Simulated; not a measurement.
# Rh, PBE: a self-consistent calculation at fixed positions

Program: an electronic-structure code (development build), plane waves with its own PAW datasets. The system is an isolated atom, molecule or cluster in a periodic box.

## Input

Lengths are in Å, energies in eV and positions fractional. Keys for the starting density, mixing and convergence are left out.

```yaml
crystal:
  lattice:
    - [9.582376, 0.0, 0.0]
    - [0.0, 9.513795, 0.0]
    - [0.0, 0.0, 8.225803]
  atoms:
    - { symbol: Rh, position: [0.350444, 0.958145, 0.613587] }
kpoints:
  mp_grid: { grid: [1, 1, 1], shift: [0.0, 0.0, 0.0] }
magnetization:
  spin_polarized: false
scf:
  occupations: { method: fermi_dirac }
  lower_state_search: "off"
hamiltonian:
  pseudopotentials: { kind: paw }
  xc: pbe
basis:
  ecutwfc: 420
```

## Result

- Free energy: -6396.8987 eV per cell, -6396.8987 eV per atom (its zero depends on the PAW datasets)
- Energy extrapolated to zero smearing: -6396.6875 eV per cell
- Valence electrons: 17
- k-points at the start of the run: 1
- Spin: not polarised

Electrons near each atom are the smooth valence density's integral over a sphere (radii in Å: Rh 1.40). The spheres may overlap, only waves up to 11 Å⁻¹ are summed, and the values aren't ionic charges.

| Atom | Electrons |
|---|---|
| Rh 1 | 15.78 |

Long-wave Fourier components of the smooth valence density, as its integral over the cell times exp(-iG·r), in electrons:

| h k l | d, Å | Re | Im |
|---|---|---|---|
| 1 0 0 | 9.582 | -9.53 | -13.0 |
| 0 1 0 | 9.514 | 15.6 | 4.20 |
| 0 0 1 | 8.226 | -12.0 | 10.4 |
| 1 1 0 | 6.751 | -5.53 | -14.3 |
| 1 -1 0 | 6.751 | -12.0 | -9.63 |
| 1 0 1 | 6.242 | 14.7 | 3.39 |
| 1 0 -1 | 6.242 | -1.25 | 15.1 |
| 0 1 1 | 6.223 | -13.6 | 6.58 |
| 0 1 -1 | 6.223 | -8.46 | -12.5 |
| 1 1 1 | 5.219 | 12.7 | 6.78 |
| 1 1 -1 | 5.219 | -4.89 | 13.6 |
| 1 -1 1 | 5.219 | 14.4 | -0.53 |
| 1 -1 -1 | 5.219 | 2.59 | 14.2 |
| 2 0 0 | 4.791 | -4.26 | 13.4 |

This state isn't known to be the ground state.
